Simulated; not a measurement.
# Cl2Li2O4H8, a composed functional: a self-consistent calculation at fixed positions

Program: an electronic-structure code (development build), plane waves with its own PAW datasets. The cell is a known structure type with other elements put in, then strained and with its atoms displaced. It was generated, and needn't be a real material.

## Input

Lengths are in Å, energies in eV and positions fractional. Keys for the starting density, mixing and convergence are left out.

```yaml
crystal:
  lattice:
    - [5.156176, -0.004559, -0.002771]
    - [2.569119, 5.643227, -0.001829]
    - [0.857259, 2.630854, 5.546692]
  atoms:
    - { symbol: Cl, position: [0.255878, 0.145527, 0.222932] }
    - { symbol: Cl, position: [0.745391, 0.870914, 0.75578] }
    - { symbol: Li, position: [0.296096, 0.392425, 0.4717] }
    - { symbol: Li, position: [0.686515, 0.619253, 0.515771] }
    - { symbol: O, position: [0.998492, 0.712704, 0.291741] }
    - { symbol: O, position: [0.007162, 0.290256, 0.696837] }
    - { symbol: O, position: [0.606979, 0.469238, 0.305901] }
    - { symbol: O, position: [0.392991, 0.514999, 0.711231] }
    - { symbol: H, position: [0.986355, 0.864935, 0.309497] }
    - { symbol: H, position: [0.036105, 0.143492, 0.665773] }
    - { symbol: H, position: [0.790736, 0.357987, 0.305878] }
    - { symbol: H, position: [0.201724, 0.603895, 0.707923] }
    - { symbol: H, position: [0.584452, 0.628239, 0.134609] }
    - { symbol: H, position: [0.415645, 0.371518, 0.850887] }
    - { symbol: H, position: [0.953005, 0.79756, 0.125306] }
    - { symbol: H, position: [0.032082, 0.204188, 0.881219] }
kpoints:
  mp_grid: { grid: [4, 4, 3], shift: [0.5, 0.0, 0.5] }
magnetization:
  spin_polarized: false
scf:
  occupations: { method: fermi_dirac }
  lower_state_search: "off"
hamiltonian:
  pseudopotentials: { kind: paw }
  xc: { exchange: pbe, correlation: lda }
basis:
  ecutwfc: 420
```

## Result

- Free energy: -5051.5661 eV per cell, -315.7229 eV per atom (its zero depends on the PAW datasets)
- Energy extrapolated to zero smearing: -5051.5661 eV per cell
- Valence electrons: 52
- k-points at the start of the run: 24
- Spin: not polarised

Electrons near each atom are the smooth valence density's integral over a sphere (radii in Å: Cl 1.28, Li 1.40, O 0.95, H 0.66). The spheres may overlap, only waves up to 11 Å⁻¹ are summed, and the values aren't ionic charges.

| Atom | Electrons |
|---|---|
| Cl 1 | 6.24 |
| Cl 2 | 6.24 |
| Li 3 | 3.61 |
| Li 4 | 3.35 |
| O 5 | 6.08 |
| O 6 | 6.01 |
| O 7 | 6.03 |
| O 8 | 6.17 |
| H 9 | 1.04 |
| H 10 | 1.07 |
| H 11 | 1.22 |
| H 12 | 1.24 |
| H 13 | 0.84 |
| H 14 | 1.25 |
| H 15 | 1.13 |
| H 16 | 0.91 |

Long-wave Fourier components of the smooth valence density, as its integral over the cell times exp(-iG·r), in electrons:

| h k l | d, Å | Re | Im |
|---|---|---|---|
| 0 0 1 | 5.547 | -9.26 | -0.03 |
| 0 1 0 | 5.101 | -10.6 | -0.91 |
| 0 1 1 | 4.960 | 9.35 | 0.14 |
| 1 0 0 | 4.687 | 2.20 | -0.32 |
| 1 1 0 | 4.440 | -1.76 | 1.02 |
| 1 1 1 | 4.179 | -2.67 | 0.02 |
| 1 0 -1 | 3.684 | 1.70 | -0.52 |
| 1 0 1 | 3.485 | -0.82 | -1.00 |
| 0 1 -1 | 3.143 | 3.82 | 0.11 |
| 0 1 2 | 3.045 | -1.03 | -1.30 |
| 1 2 1 | 3.028 | 2.92 | 0.29 |
| 1 1 -1 | 3.026 | -0.95 | 0.41 |
| 1 -1 -1 | 2.948 | 17.5 | -0.70 |
| 1 -1 0 | 2.921 | 13.9 | 0.30 |

This state isn't known to be the ground state.
